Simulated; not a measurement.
# P2ZrH2O6, PBE: a self-consistent calculation at fixed positions

Program: an electronic-structure code (development build), plane waves with its own PAW datasets. The cell is strained, with displaced atoms. It was generated, and needn't be a real material.

## Input

Lengths are in Å, energies in eV and positions fractional. Keys for the starting density, mixing and convergence are left out.

```yaml
crystal:
  lattice:
    - [5.57307, 0.019146, 0.046227]
    - [-2.769955, 4.855475, -0.06073]
    - [0.0476, -0.044727, 5.781492]
  atoms:
    - { symbol: P, position: [0.348777, 0.67495, 0.311375] }
    - { symbol: P, position: [0.659414, 0.31021, 0.702937] }
    - { symbol: Zr, position: [0.000416, 0.977698, 0.031201] }
    - { symbol: H, position: [0.359865, 0.685364, 0.600884] }
    - { symbol: H, position: [0.636472, 0.333409, 0.451955] }
    - { symbol: O, position: [0.201756, 0.843365, 0.224209] }
    - { symbol: O, position: [0.152197, 0.363524, 0.207297] }
    - { symbol: O, position: [0.626841, 0.820544, 0.19382] }
    - { symbol: O, position: [0.829558, 0.150425, 0.795686] }
    - { symbol: O, position: [0.826931, 0.655656, 0.768341] }
    - { symbol: O, position: [0.334638, 0.170152, 0.790609] }
kpoints:
  mp_grid: { grid: [4, 4, 3], shift: [0.0, 0.0, 0.0] }
magnetization:
  spin_polarized: false
scf:
  occupations: { method: fermi_dirac }
  lower_state_search: "off"
hamiltonian:
  pseudopotentials: { kind: paw }
  xc: pbe
basis:
  ecutwfc: 420
```

## Result

- Free energy: -9137.3864 eV per cell, -830.6715 eV per atom (its zero depends on the PAW datasets)
- Energy extrapolated to zero smearing: -9137.3864 eV per cell
- Valence electrons: 60
- k-points at the start of the run: 26
- Spin: not polarised

Electrons near each atom are the smooth valence density's integral over a sphere (radii in Å: P 1.39, Zr 1.40, H 0.66, O 0.95). The spheres may overlap, only waves up to 11 Å⁻¹ are summed, and the values aren't ionic charges.

| Atom | Electrons |
|---|---|
| P 1 | 7.67 |
| P 2 | 6.55 |
| Zr 3 | 10.18 |
| H 4 | 0.56 |
| H 5 | 0.70 |
| O 6 | 5.86 |
| O 7 | 5.79 |
| O 8 | 5.95 |
| O 9 | 5.71 |
| O 10 | 5.70 |
| O 11 | 5.76 |

Long-wave Fourier components of the smooth valence density, as its integral over the cell times exp(-iG·r), in electrons:

| h k l | d, Å | Re | Im |
|---|---|---|---|
| 0 0 1 | 5.780 | 13.2 | -1.17 |
| 0 1 0 | 4.864 | 9.77 | 1.72 |
| 1 0 0 | 4.850 | 7.45 | -0.81 |
| 1 -1 0 | 4.821 | 7.43 | 0.57 |
| 0 1 -1 | 3.751 | -2.70 | 0.88 |
| 1 -1 1 | 3.743 | 21.2 | 2.30 |
| 1 0 1 | 3.728 | -4.12 | -0.21 |
| 1 0 -1 | 3.703 | 21.4 | 0.35 |
| 0 1 1 | 3.694 | 21.5 | -0.17 |
| 1 -1 -1 | 3.663 | -3.47 | -0.44 |
| 0 0 2 | 2.890 | -19.0 | -3.20 |
| 1 1 0 | 2.812 | 0.41 | -1.24 |
| 1 -2 0 | 2.794 | 0.77 | -1.53 |
| 2 -1 0 | 2.786 | 0.64 | 0.66 |

This state isn't known to be the ground state.
